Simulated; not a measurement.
# CeSi2, a composed functional: a self-consistent calculation at fixed positions

Program: an electronic-structure code (development build), plane waves with its own PAW datasets. The cell is a known structure type with other elements put in, at an estimated volume. It was generated, and needn't be a real material.

## Input

Lengths are in Å, energies in eV and positions fractional. Keys for the starting density, mixing and convergence are left out.

```yaml
crystal:
  lattice:
    - [1.918285, 3.322563, 0.0]
    - [-1.918285, 3.322563, 0.0]
    - [0.0, 0.0, 4.43311]
  atoms:
    - { symbol: Ce, position: [0.0, 0.0, 0.0] }
    - { symbol: Si, position: [0.3333, 0.3334, 0.5] }
    - { symbol: Si, position: [0.6666, 0.6667, 0.5] }
kpoints:
  mp_grid: { grid: [5, 5, 4], shift: [0.0, 0.0, 0.5] }
magnetization:
  spin_polarized: false
scf:
  occupations: { method: fermi_dirac }
  lower_state_search: standard
hamiltonian:
  pseudopotentials: { kind: paw }
  xc: { exchange: r2scan, correlation: pbe }
basis:
  ecutwfc: 500
```

## Result

- Free energy: -7869.0362 eV per cell, -2623.0121 eV per atom (its zero depends on the PAW datasets)
- Energy extrapolated to zero smearing: -7868.9822 eV per cell
- Valence electrons: 20
- k-points at the start of the run: 18
- Spin: not polarised

Electrons near each atom are the smooth valence density's integral over a sphere (radii in Å: Ce 1.40, Si 1.40). The spheres may overlap, only waves up to 11 Å⁻¹ are summed, and the values aren't ionic charges.

| Atom | Electrons |
|---|---|
| Ce 1 | 9.38 |
| Si 2 | 3.96 |
| Si 3 | 3.96 |

Long-wave Fourier components of the smooth valence density, as the integral over the cell of the density times exp(-iG·r), in electrons:

| h k l | d, Å | Re | Im |
|---|---|---|---|
| 0 0 1 | 4.433 | 2.92 | 0.00 |
| 0 1 0 | 3.323 | 3.85 | 0.00 |
| 1 0 0 | 3.323 | 3.85 | 0.00 |
| 1 1 0 | 3.323 | 3.85 | 0.00 |
| 0 1 1 | 2.659 | 4.26 | 0.00 |
| 0 1 -1 | 2.659 | 4.26 | 0.00 |
| 1 0 1 | 2.659 | 4.26 | 0.00 |
| 1 0 -1 | 2.659 | 4.26 | 0.00 |
| 1 1 1 | 2.659 | 4.26 | 0.00 |
| 1 1 -1 | 2.659 | 4.26 | 0.00 |
| 0 0 2 | 2.217 | 2.54 | 0.00 |
| 1 -1 0 | 1.918 | 1.07 | 0.00 |
| 1 2 0 | 1.918 | 1.07 | 0.00 |
| 2 1 0 | 1.918 | 1.07 | 0.00 |

This state isn't known to be the ground state. Spin polarisation was switched off, and a magnetic state may lie much lower.
